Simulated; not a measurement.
# FCuGa3, PBE +U: a self-consistent calculation at fixed positions

Program: an electronic-structure code (development build), plane waves with its own PAW datasets. The cell is a crystal's, with a point defect. It was generated, and needn't be a real material.

## Input

Lengths are in Å, energies in eV and positions fractional. Keys for the starting density, mixing and convergence are left out.

```yaml
crystal:
  lattice:
    - [-0.030723, 3.809953, 0.00944]
    - [3.804734, -0.030723, -0.030288]
    - [1.925016, 1.877768, -4.777208]
  atoms:
    - { symbol: F, position: [0.10065, 0.154082, 0.729304] }
    - { symbol: Cu, position: [0.588719, 0.565546, 0.946153] }
    - { symbol: Ga, position: [0.840878, 0.380324, 0.247435] }
    - { symbol: Ga, position: [0.297665, 0.893148, 0.258259] }
    - { symbol: Ga, position: [0.729871, 0.76602, 0.477508] }
kpoints:
  mp_grid: { grid: [5, 5, 4], shift: [0.5, 0.0, 0.0] }
magnetization:
  spin_polarized: true
scf:
  occupations: { method: fermi_dirac, width: 0.0112 }
hamiltonian:
  pseudopotentials: { kind: paw }
  xc: pbe
  hubbard:
    projectors: all-electron-ortho-atomic
    sites: [{ species: Cu, l: d, u_eff: 4.68 }]
basis:
  ecutwfc: 420
```

## Result

- Free energy: -18777.0499 eV per cell, -3755.4100 eV per atom (its zero depends on the PAW datasets)
- Energy extrapolated to zero smearing: -18777.0495 eV per cell
- Valence electrons: 65
- k-points at the start of the run: 51
- Spin: collinear, with every site's spin moment under 0.01 μB

Electrons near each atom are the smooth valence density's integral over a sphere (radii in Å: F 0.96, Cu 1.40, Ga 1.40). The spheres may overlap, only waves up to 11 Å⁻¹ are summed, and the values aren't ionic charges.

| Atom | Electrons |
|---|---|
| F 1 | 6.60 |
| Cu 2 | 18.84 |
| Ga 3 | 12.76 |
| Ga 4 | 12.66 |
| Ga 5 | 13.01 |

Eigenvalues of the Hubbard occupation matrices (spin up; spin down):

- Cu 2 3d: 0.96 0.98 0.98 0.99 0.99; 0.96 0.98 0.98 0.99 0.99

Long-wave Fourier components of the smooth valence density, as its integral over the cell times exp(-iG·r), in electrons:

| h k l | d, Å | Re | Im |
|---|---|---|---|
| 0 0 1 | 4.766 | 3.80 | -11.5 |
| 0 1 1 | 3.553 | -11.8 | -5.71 |
| 1 0 0 | 3.543 | -7.23 | 13.4 |
| 1 0 1 | 3.532 | -10.6 | -2.72 |
| 0 1 0 | 3.514 | -9.34 | 10.5 |
| 1 -1 0 | 2.714 | 11.7 | -5.31 |
| 1 1 1 | 2.670 | 8.37 | -10.5 |
| 0 1 2 | 2.458 | -19.0 | 9.04 |
| 1 0 -1 | 2.446 | -10.7 | 1.21 |
| 1 0 2 | 2.434 | -21.6 | 8.10 |
| 0 1 -1 | 2.420 | -15.8 | -1.02 |
| 0 0 2 | 2.383 | -2.83 | 9.67 |
| 1 -1 -1 | 2.373 | 11.2 | -25.1 |
| 1 -1 1 | 2.344 | -2.85 | 17.9 |

This state isn't known to be the ground state.
